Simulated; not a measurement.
# Sr4HgP2, a composed functional: a self-consistent calculation at fixed positions

Program: an electronic-structure code (development build), plane waves with its own PAW datasets. The cell is a known structure type with other elements put in, at an estimated volume. It was generated, and needn't be a real material.

## Input

Lengths are in Å, energies in eV and positions fractional. Keys for the starting density, mixing and convergence are left out.

```yaml
crystal:
  lattice:
    - [5.385866, 0.0, 0.0]
    - [-2.692933, 4.664302, 0.0]
    - [0.0, -3.109531, 9.122343]
  atoms:
    - { symbol: Sr, position: [0.2075, 0.415, 0.6225] }
    - { symbol: Sr, position: [0.7925, 0.585, 0.3775] }
    - { symbol: Hg, position: [0.0, 0.0, 0.0] }
    - { symbol: P, position: [0.0933, 0.1866, 0.2799] }
    - { symbol: P, position: [0.9067, 0.8134, 0.7201] }
    - { symbol: Sr, position: [0.4019, 0.8038, 0.2057] }
    - { symbol: Sr, position: [0.5981, 0.1962, 0.7943] }
kpoints:
  mp_grid: { grid: [4, 4, 2], shift: [0.0, 0.5, 0.0] }
magnetization:
  spin_polarized: false
scf:
  occupations: { method: cold, width: 0.0213 }
  lower_state_search: "off"
hamiltonian:
  pseudopotentials: { kind: paw }
  xc: { exchange: slater, correlation: lyp }
basis:
  ecutwfc: 420
```

## Result

- Free energy: -28441.8680 eV per cell, -4063.1240 eV per atom (its zero depends on the PAW datasets)
- Energy extrapolated to zero smearing: -28441.8675 eV per cell
- Valence electrons: 70
- k-points at the start of the run: 12
- Spin: not polarised

Electrons near each atom are the smooth valence density's integral over a sphere (radii in Å: Sr 1.40, Hg 1.40, P 1.39). The spheres may overlap, only waves up to 11 Å⁻¹ are summed, and the values aren't ionic charges.

| Atom | Electrons |
|---|---|
| Sr 1 | 8.05 |
| Sr 2 | 8.05 |
| Hg 3 | 18.60 |
| P 4 | 4.38 |
| P 5 | 4.38 |
| Sr 6 | 8.02 |
| Sr 7 | 8.02 |

Long-wave Fourier components of the smooth valence density, as its integral over the cell times exp(-iG·r), in electrons:

| h k l | d, Å | Re | Im |
|---|---|---|---|
| 0 0 1 | 9.122 | 9.27 | 0.00 |
| 0 1 -1 | 4.598 | 14.2 | 0.00 |
| 1 0 0 | 4.598 | 14.2 | 0.00 |
| 1 -1 0 | 4.598 | 14.2 | 0.00 |
| 0 0 2 | 4.561 | -0.80 | 0.00 |
| 0 1 0 | 4.415 | 11.5 | 0.00 |
| 1 0 -1 | 4.415 | 11.5 | 0.00 |
| 1 -1 1 | 4.415 | 11.5 | 0.00 |
| 0 1 -2 | 3.854 | 7.42 | 0.00 |
| 1 0 1 | 3.854 | 7.40 | 0.00 |
| 1 -1 -1 | 3.854 | 7.40 | 0.00 |
| 0 1 1 | 3.550 | 30.7 | 0.00 |
| 1 0 -2 | 3.550 | 30.7 | 0.00 |
| 1 -1 2 | 3.550 | 30.7 | 0.00 |

This state isn't known to be the ground state.
